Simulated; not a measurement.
# In2Ca4Zn2S3, r2SCAN: a self-consistent calculation at fixed positions

Program: an electronic-structure code (development build), plane waves with its own PAW datasets. The cell is a stack of two films. It was generated, and needn't be a real material.

## Input

Lengths are in Å, energies in eV and positions fractional. Keys for the starting density, mixing and convergence are left out.

```yaml
crystal:
  lattice:
    - [4.057622, -0.111211, -0.117059]
    - [-2.125123, 3.745157, 0.027277]
    - [-0.487838, -0.150393, 17.70076]
  atoms:
    - { symbol: In, position: [0.164954, 0.021197, 0.338347] }
    - { symbol: In, position: [0.522989, 0.668466, 0.126961] }
    - { symbol: Ca, position: [0.809621, 0.270535, 0.229542] }
    - { symbol: Zn, position: [0.216356, 0.034237, 0.062843] }
    - { symbol: Zn, position: [0.544336, 0.654692, 0.388097] }
    - { symbol: Ca, position: [0.810411, 0.931414, 0.590337] }
    - { symbol: Ca, position: [0.145752, 0.529469, 0.768067] }
    - { symbol: Ca, position: [0.541593, 0.339702, 0.941349] }
    - { symbol: S, position: [0.229503, 0.554267, 0.513735] }
    - { symbol: S, position: [0.505088, 0.210456, 0.685273] }
    - { symbol: S, position: [0.689302, 0.820118, 0.863178] }
kpoints:
  mp_grid: { grid: [5, 5, 1], shift: [0.5, 0.0, 0.0] }
magnetization:
  spin_polarized: false
scf:
  occupations: { method: fermi_dirac }
  lower_state_search: "off"
hamiltonian:
  pseudopotentials: { kind: paw }
  xc: r2scan
basis:
  ecutwfc: 500
```

## Result

- Free energy: -27888.4524 eV per cell, -2535.3139 eV per atom (its zero depends on the PAW datasets)
- Energy extrapolated to zero smearing: -27888.3781 eV per cell
- Valence electrons: 108
- k-points at the start of the run: 13
- Spin: not polarised

Electrons near each atom are the smooth valence density's integral over a sphere (radii in Å: In 1.40, Ca 1.40, Zn 1.40, S 1.32). The spheres may overlap, only waves up to 11 Å⁻¹ are summed, and the values aren't ionic charges.

| Atom | Electrons |
|---|---|
| In 1 | 11.66 |
| In 2 | 11.62 |
| Ca 3 | 8.52 |
| Zn 4 | 11.32 |
| Zn 5 | 11.32 |
| Ca 6 | 8.57 |
| Ca 7 | 8.54 |
| Ca 8 | 8.65 |
| S 9 | 5.38 |
| S 10 | 5.42 |
| S 11 | 5.53 |

Long-wave Fourier components of the smooth valence density, as its integral over the cell times exp(-iG·r), in electrons:

| h k l | d, Å | Re | Im |
|---|---|---|---|
| 0 0 1 | 17.677 | 2.93 | -13.1 |
| 0 0 2 | 8.838 | -1.97 | -0.14 |
| 0 0 3 | 5.892 | 7.04 | -10.2 |
| 0 0 4 | 4.419 | -16.6 | -10.7 |
| 0 1 0 | 3.685 | 2.59 | 5.18 |
| 1 -1 0 | 3.632 | 17.2 | 4.06 |
| 0 1 -1 | 3.621 | -2.50 | -1.02 |
| 0 1 1 | 3.594 | 2.04 | -13.6 |
| 1 -1 -1 | 3.588 | 1.42 | -3.63 |
| 0 0 5 | 3.535 | 0.03 | 14.5 |
| 1 -1 1 | 3.529 | -3.18 | -21.6 |
| 1 0 0 | 3.470 | -12.9 | -4.22 |
| 1 0 -1 | 3.443 | -4.22 | -7.14 |
| 0 1 -2 | 3.425 | 6.11 | 11.9 |

This state isn't known to be the ground state.
